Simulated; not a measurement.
# Ge3Yb3Ag3, a composed functional: a self-consistent calculation at fixed positions

Program: an electronic-structure code (development build), plane waves with its own PAW datasets. The cell is strained, with displaced atoms. It was generated, and needn't be a real material.

## Input

Lengths are in Å, energies in eV and positions fractional. Keys for the starting density, mixing and convergence are left out.

```yaml
crystal:
  lattice:
    - [7.209941, 0.001504, 0.018991]
    - [-3.603668, 6.21879, -0.009347]
    - [0.011145, 0.000101, 4.20722]
  atoms:
    - { symbol: Ge, position: [0.004755, 0.019116, 0.01652] }
    - { symbol: Yb, position: [0.569103, 0.965223, 0.973815] }
    - { symbol: Yb, position: [0.454779, 0.446954, 0.025696] }
    - { symbol: Yb, position: [0.991543, 0.593871, 0.025657] }
    - { symbol: Ge, position: [0.333426, 0.646677, 0.500833] }
    - { symbol: Ge, position: [0.655149, 0.343775, 0.50909] }
    - { symbol: Ag, position: [0.227758, 0.989253, 0.47079] }
    - { symbol: Ag, position: [0.768383, 0.758336, 0.453818] }
    - { symbol: Ag, position: [0.987986, 0.250252, 0.540959] }
kpoints:
  mp_grid: { grid: [3, 3, 4], shift: [0.0, 0.5, 0.5] }
magnetization:
  spin_polarized: false
scf:
  occupations: { method: fermi_dirac, width: 0.0313 }
  lower_state_search: "off"
hamiltonian:
  pseudopotentials: { kind: paw }
  xc: { exchange: rpbe, correlation: lda }
basis:
  ecutwfc: 420
```

## Result

- Free energy: -77633.7732 eV per cell, -8625.9748 eV per atom (its zero depends on the PAW datasets)
- Energy extrapolated to zero smearing: -77633.7573 eV per cell
- Valence electrons: 171
- k-points at the start of the run: 18
- Spin: not polarised

Electrons near each atom are the smooth valence density's integral over a sphere (radii in Å: Ge 1.40, Yb 1.40, Ag 1.40). The spheres may overlap, only waves up to 11 Å⁻¹ are summed, and the values aren't ionic charges.

| Atom | Electrons |
|---|---|
| Ge 1 | 13.07 |
| Yb 2 | 22.06 |
| Yb 3 | 22.13 |
| Yb 4 | 22.09 |
| Ge 5 | 13.12 |
| Ge 6 | 13.09 |
| Ag 7 | 18.15 |
| Ag 8 | 18.26 |
| Ag 9 | 18.14 |

Long-wave Fourier components of the smooth valence density, as its integral over the cell times exp(-iG·r), in electrons:

| h k l | d, Å | Re | Im |
|---|---|---|---|
| 1 0 0 | 6.239 | 1.88 | 4.64 |
| 1 -1 0 | 6.237 | 7.10 | -0.90 |
| 0 1 0 | 6.220 | -1.47 | 8.77 |
| 0 0 1 | 4.207 | 1.32 | -6.81 |
| 2 -1 0 | 3.605 | -4.74 | -5.29 |
| 1 1 0 | 3.595 | 3.58 | -2.29 |
| 1 -2 0 | 3.594 | -5.26 | 9.90 |
| 1 0 1 | 3.496 | -11.7 | 1.34 |
| 1 -1 1 | 3.495 | -14.7 | -7.37 |
| 0 1 1 | 3.485 | 2.28 | 9.93 |
| 0 1 -1 | 3.485 | -13.9 | 2.40 |
| 1 0 -1 | 3.481 | -9.31 | 4.31 |
| 1 -1 -1 | 3.481 | 4.12 | 10.0 |
| 2 0 0 | 3.119 | 30.7 | -1.83 |

This state isn't known to be the ground state.
